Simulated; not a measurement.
# Eu4S8Si2, PBE: a self-consistent calculation at fixed positions

Program: an electronic-structure code (development build), plane waves with its own PAW datasets. The cell is strained, with displaced atoms. It was generated, and needn't be a real material.

## Input

Lengths are in Å, energies in eV and positions fractional. Keys for the starting density, mixing and convergence are left out.

```yaml
crystal:
  lattice:
    - [6.741405, -0.000729, 0.006579]
    - [-0.000737, 6.826354, -0.004557]
    - [-2.681046, -0.005097, 8.061273]
  atoms:
    - { symbol: Eu, position: [0.787903, 0.243215, 0.445448] }
    - { symbol: Eu, position: [0.229499, 0.758281, 0.550742] }
    - { symbol: S, position: [0.011364, 0.994498, 0.239609] }
    - { symbol: S, position: [0.991654, 0.498651, 0.759409] }
    - { symbol: S, position: [0.99666, 0.987815, 0.77361] }
    - { symbol: S, position: [0.993676, 0.493718, 0.22483] }
    - { symbol: S, position: [0.420992, 0.245071, 0.140415] }
    - { symbol: S, position: [0.601583, 0.762882, 0.863729] }
    - { symbol: Eu, position: [0.718664, 0.24528, 0.935189] }
    - { symbol: Eu, position: [0.275646, 0.753428, 0.064869] }
    - { symbol: S, position: [0.383574, 0.259385, 0.56102] }
    - { symbol: S, position: [0.59769, 0.756025, 0.42696] }
    - { symbol: Si, position: [0.216397, 0.239115, 0.30167] }
    - { symbol: Si, position: [0.771938, 0.75417, 0.701065] }
kpoints:
  mp_grid: { grid: [3, 3, 3], shift: [0.5, 0.5, 0.0] }
magnetization:
  spin_polarized: false
scf:
  occupations: { method: fermi_dirac }
  lower_state_search: "off"
hamiltonian:
  pseudopotentials: { kind: paw }
  xc: pbe
basis:
  ecutwfc: 420
```

## Result

- Free energy: -43546.2760 eV per cell, -3110.4483 eV per atom (its zero depends on the PAW datasets)
- Energy extrapolated to zero smearing: -43544.4415 eV per cell
- Valence electrons: 124
- k-points at the start of the run: 14
- Spin: not polarised

Electrons near each atom are the smooth valence density's integral over a sphere (radii in Å: Eu 1.40, S 1.32, Si 1.40). The spheres may overlap, only waves up to 11 Å⁻¹ are summed, and the values aren't ionic charges.

| Atom | Electrons |
|---|---|
| Eu 1 | 14.67 |
| Eu 2 | 14.68 |
| S 3 | 5.43 |
| S 4 | 5.34 |
| S 5 | 5.41 |
| S 6 | 5.33 |
| S 7 | 5.35 |
| S 8 | 5.45 |
| Eu 9 | 14.67 |
| Eu 10 | 14.67 |
| S 11 | 5.36 |
| S 12 | 5.31 |
| Si 13 | 3.86 |
| Si 14 | 3.94 |

Long-wave Fourier components of the smooth valence density, as its integral over the cell times exp(-iG·r), in electrons:

| h k l | d, Å | Re | Im |
|---|---|---|---|
| 0 0 1 | 8.064 | -3.52 | -0.80 |
| 0 1 0 | 6.826 | 2.88 | 0.31 |
| 1 0 0 | 6.399 | 5.02 | 0.01 |
| 1 0 -1 | 6.019 | 3.38 | 1.41 |
| 0 1 -1 | 5.214 | 6.29 | 0.29 |
| 0 1 1 | 5.207 | -6.76 | 0.03 |
| 1 -1 0 | 4.670 | -36.4 | 0.47 |
| 1 1 0 | 4.667 | 35.9 | -1.15 |
| 1 1 -1 | 4.516 | 4.03 | 2.96 |
| 1 -1 -1 | 4.514 | -4.09 | -2.58 |
| 1 0 1 | 4.385 | -12.6 | 1.05 |
| 0 0 2 | 4.032 | 20.9 | 0.83 |
| 1 0 -2 | 4.031 | 19.0 | -1.60 |
| 1 -1 1 | 3.692 | -1.67 | -1.37 |

This state isn't known to be the ground state.
